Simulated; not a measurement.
# N2Er6In2, PBE: a self-consistent calculation at fixed positions

Program: an electronic-structure code (development build), plane waves with its own PAW datasets. The cell matches entry 1533901 of the Crystallography Open Database, at 0.982 times its volume per atom.

## Input

Lengths are in Å, energies in eV and positions fractional. Keys for the starting density, mixing and convergence are left out.

```yaml
crystal:
  lattice:
    - [4.70756132, 0.0, 0.0]
    - [0.0, 4.70756132, 0.0]
    - [0.0, 0.0, 9.41512264]
  atoms:
    - { symbol: "N", position: [0.5, 0.5, 0.25] }
    - { symbol: "N", position: [0.5, 0.5, 0.75] }
    - { symbol: Er, position: [0.5, 0.5, 0.0], spin: 3.0 }
    - { symbol: Er, position: [0.5, 0.5, 0.5], spin: 3.0 }
    - { symbol: Er, position: [0.0, 0.5, 0.25], spin: 3.0 }
    - { symbol: Er, position: [0.0, 0.5, 0.75], spin: 3.0 }
    - { symbol: Er, position: [0.5, 0.0, 0.25], spin: 3.0 }
    - { symbol: Er, position: [0.5, 0.0, 0.75], spin: 3.0 }
    - { symbol: In, position: [0.0, 0.0, 0.0] }
    - { symbol: In, position: [0.0, 0.0, 0.5] }
kpoints:
  mp_grid: { grid: [4, 4, 2], shift: [0.0, 0.0, 0.5] }
magnetization:
  spin_polarized: true
scf:
  occupations: { method: fermi_dirac }
hamiltonian:
  pseudopotentials: { kind: paw }
  xc: pbe
basis:
  ecutwfc: 420
```

## Result

- Free energy: -84496.2180 eV per cell, -8449.6218 eV per atom (its zero depends on the PAW datasets)
- Energy extrapolated to zero smearing: -84495.8956 eV per cell
- Valence electrons: 168
- k-points at the start of the run: 16 (the crystal's symmetry wasn't imposed)
- Spin: collinear
- Total spin moment of the cell: about 16.0 μB

Electrons near each atom are the smooth valence density's integral over a sphere (radii in Å: N 1.02, Er 1.40, In 1.40). The spheres may overlap, only waves up to 11 Å⁻¹ are summed, and the values aren't ionic charges. The spin moments are the program's own, from other spheres that don't overlap.

| Atom | Electrons | Spin moment, μB |
|---|---|---|
| N 1 | 4.93 | 0.02 |
| N 2 | 4.93 | 0.02 |
| Er 3 | 20.05 | 2.59 |
| Er 4 | 20.05 | 2.59 |
| Er 5 | 20.05 | 2.60 |
| Er 6 | 20.05 | 2.60 |
| Er 7 | 20.05 | 2.60 |
| Er 8 | 20.05 | 2.60 |
| In 9 | 11.61 | 0.02 |
| In 10 | 11.61 | 0.02 |

Long-wave Fourier components of the smooth valence density, as its integral over the cell times exp(-iG·r), in electrons:

| h k l | d, Å | Re | Im |
|---|---|---|---|
| 0 0 2 | 4.708 | -24.3 | 0.00 |
| 0 1 0 | 4.708 | -24.3 | 0.00 |
| 1 0 0 | 4.708 | -24.3 | 0.00 |
| 0 1 2 | 3.329 | -6.68 | 0.00 |
| 0 1 -2 | 3.329 | -6.69 | 0.00 |
| 1 0 2 | 3.329 | -6.68 | 0.00 |
| 1 0 -2 | 3.329 | -6.69 | 0.00 |
| 1 1 0 | 3.329 | -6.67 | 0.00 |
| 1 -1 0 | 3.329 | -6.68 | 0.00 |
| 1 1 2 | 2.718 | 88.3 | 0.00 |
| 1 1 -2 | 2.718 | 88.3 | 0.00 |
| 1 -1 2 | 2.718 | 88.3 | 0.00 |
| 1 -1 -2 | 2.718 | 88.3 | 0.00 |
| 0 0 4 | 2.354 | 89.4 | 0.00 |

This state isn't known to be the ground state. An open f shell has many self-consistent states, and a run often ends in a higher one.
